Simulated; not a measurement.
# Y2Ge2K2S8, LDA: a self-consistent calculation at fixed positions

Program: an electronic-structure code (development build), plane waves with its own PAW datasets. The cell matches entry 1563693 of the Crystallography Open Database, at 1.009 times its volume per atom.

## Input

Lengths are in Å, energies in eV and positions fractional. Keys for the starting density, mixing and convergence are left out.

```yaml
crystal:
  lattice:
    - [6.447918, 0.0, 0.0]
    - [0.0, 6.661578, 0.0]
    - [-2.679537, 0.0, 8.212609]
  atoms:
    - { symbol: "Y", position: [0.23042, 0.48217, 0.55148] }
    - { symbol: "Y", position: [0.76958, 0.98217, 0.44852] }
    - { symbol: Ge, position: [0.77893, 0.51702, 0.67611] }
    - { symbol: Ge, position: [0.22107, 0.01702, 0.32389] }
    - { symbol: K, position: [0.26569, 0.5009, 0.06317] }
    - { symbol: K, position: [0.73431, 0.0009, 0.93683] }
    - { symbol: S, position: [0.5771, 0.5186, 0.83662] }
    - { symbol: S, position: [0.4229, 0.0186, 0.16338] }
    - { symbol: S, position: [0.0282, 0.75584, 0.7201] }
    - { symbol: S, position: [0.9718, 0.25584, 0.2799] }
    - { symbol: S, position: [0.9861, 0.24658, 0.70269] }
    - { symbol: S, position: [0.0139, 0.74658, 0.29731] }
    - { symbol: S, position: [0.56673, 0.5804, 0.42636] }
    - { symbol: S, position: [0.43327, 0.0804, 0.57364] }
kpoints:
  mp_grid: { grid: [3, 3, 3], shift: [0.0, 0.0, 0.5] }
magnetization:
  spin_polarized: false
scf:
  occupations: { method: cold, width: 0.0675 }
  lower_state_search: "off"
hamiltonian:
  pseudopotentials: { kind: paw }
  xc: lda
basis:
  ecutwfc: 420
```

## Result

- Free energy: -25889.2230 eV per cell, -1849.2302 eV per atom (its zero depends on the PAW datasets)
- Energy extrapolated to zero smearing: -25889.2230 eV per cell
- Valence electrons: 116
- k-points at the start of the run: 10
- Spin: not polarised

Electrons near each atom are the smooth valence density's integral over a sphere (radii in Å: Y 1.40, Ge 1.40, K 1.40, S 1.32). The spheres may overlap, only waves up to 11 Å⁻¹ are summed, and the values aren't ionic charges.

| Atom | Electrons |
|---|---|
| Y 1 | 8.79 |
| Y 2 | 8.79 |
| Ge 3 | 13.54 |
| Ge 4 | 13.54 |
| K 5 | 7.80 |
| K 6 | 7.80 |
| S 7 | 5.36 |
| S 8 | 5.36 |
| S 9 | 5.37 |
| S 10 | 5.37 |
| S 11 | 5.38 |
| S 12 | 5.38 |
| S 13 | 5.37 |
| S 14 | 5.37 |

Long-wave Fourier components of the smooth valence density, as its integral over the cell times exp(-iG·r), in electrons:

| h k l | d, Å | Re | Im |
|---|---|---|---|
| 0 0 1 | 8.213 | -24.3 | 0.00 |
| 1 0 0 | 6.130 | 6.91 | 0.00 |
| 1 0 -1 | 5.860 | 16.7 | 0.00 |
| 0 1 1 | 5.174 | -0.86 | -24.7 |
| 0 1 -1 | 5.174 | 0.86 | 24.7 |
| 1 1 0 | 4.511 | -3.90 | -1.54 |
| 1 -1 0 | 4.511 | 3.90 | -1.54 |
| 1 1 -1 | 4.400 | 4.76 | 9.81 |
| 1 -1 -1 | 4.400 | -4.76 | 9.81 |
| 1 0 1 | 4.313 | -26.9 | 0.00 |
| 0 0 2 | 4.106 | -6.10 | 0.00 |
| 1 0 -2 | 4.040 | -10.9 | 0.00 |
| 1 1 1 | 3.620 | 1.91 | 7.43 |
| 1 -1 1 | 3.620 | -1.91 | 7.43 |

This state isn't known to be the ground state.
